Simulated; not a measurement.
# Fe6Ga6Sc, PBE: a self-consistent calculation at fixed positions

Program: an electronic-structure code (development build), plane waves with its own PAW datasets. The cell is disordered. It was generated, and needn't be a real material.

## Input

Lengths are in Å, energies in eV and positions fractional. Keys for the starting density, mixing and convergence are left out.

```yaml
crystal:
  lattice:
    - [5.281202, 0.076019, -0.347794]
    - [-0.654098, 5.784143, -0.591407]
    - [0.346086, -0.584174, 6.506216]
  atoms:
    - { symbol: Fe, position: [0.869296, 0.608146, 0.13126] }
    - { symbol: Fe, position: [0.329933, 0.53785, 0.107721] }
    - { symbol: Ga, position: [0.116096, 0.147376, 0.927077] }
    - { symbol: Ga, position: [0.422625, 0.433986, 0.595781] }
    - { symbol: Ga, position: [0.767692, 0.85033, 0.899922] }
    - { symbol: Ga, position: [0.363414, 0.987269, 0.16236] }
    - { symbol: Sc, position: [0.574951, 0.017758, 0.601394] }
    - { symbol: Ga, position: [0.809671, 0.624636, 0.562798] }
    - { symbol: Ga, position: [0.623257, 0.332469, 0.281143] }
    - { symbol: Fe, position: [0.923901, 0.047401, 0.244763] }
    - { symbol: Fe, position: [0.186183, 0.725277, 0.800475] }
    - { symbol: Fe, position: [0.005526, 0.278974, 0.608622] }
    - { symbol: Fe, position: [0.164447, 0.790569, 0.421622] }
kpoints:
  mp_grid: { grid: [4, 3, 3], shift: [0.0, 0.5, 0.5] }
magnetization:
  spin_polarized: false
scf:
  occupations: { method: fermi_dirac }
  lower_state_search: "off"
hamiltonian:
  pseudopotentials: { kind: paw }
  xc: pbe
basis:
  ecutwfc: 420
```

## Result

- Free energy: -51709.1805 eV per cell, -3977.6293 eV per atom (its zero depends on the PAW datasets)
- Energy extrapolated to zero smearing: -51708.8156 eV per cell
- Valence electrons: 185
- k-points at the start of the run: 19
- Spin: not polarised

Electrons near each atom are the smooth valence density's integral over a sphere (radii in Å: Fe 1.40, Ga 1.40, Sc 1.40). The spheres may overlap, only waves up to 11 Å⁻¹ are summed, and the values aren't ionic charges.

| Atom | Electrons |
|---|---|
| Fe 1 | 15.65 |
| Fe 2 | 15.57 |
| Ga 3 | 12.36 |
| Ga 4 | 12.45 |
| Ga 5 | 12.52 |
| Ga 6 | 12.39 |
| Sc 7 | 9.75 |
| Ga 8 | 12.68 |
| Ga 9 | 12.63 |
| Fe 10 | 15.86 |
| Fe 11 | 15.81 |
| Fe 12 | 15.70 |
| Fe 13 | 15.85 |

Long-wave Fourier components of the smooth valence density, as its integral over the cell times exp(-iG·r), in electrons:

| h k l | d, Å | Re | Im |
|---|---|---|---|
| 0 0 1 | 6.413 | -2.11 | -11.1 |
| 0 1 0 | 5.713 | -2.78 | 15.8 |
| 1 0 0 | 5.269 | 22.9 | -8.96 |
| 0 1 -1 | 4.756 | 11.1 | 13.3 |
| 1 0 -1 | 4.137 | -4.24 | -12.0 |
| 1 -1 0 | 4.071 | 4.43 | -7.00 |
| 1 0 1 | 4.008 | 9.13 | -1.76 |
| 0 1 1 | 3.901 | 3.79 | 6.49 |
| 1 1 0 | 3.701 | 15.1 | 7.02 |
| 1 -1 1 | 3.632 | -5.76 | 10.3 |
| 1 1 -1 | 3.437 | -10.8 | 18.6 |
| 1 -1 -1 | 3.271 | 31.8 | 5.91 |
| 0 0 2 | 3.207 | -3.27 | -29.2 |
| 0 1 -2 | 3.066 | 3.92 | -22.8 |

This state isn't known to be the ground state.
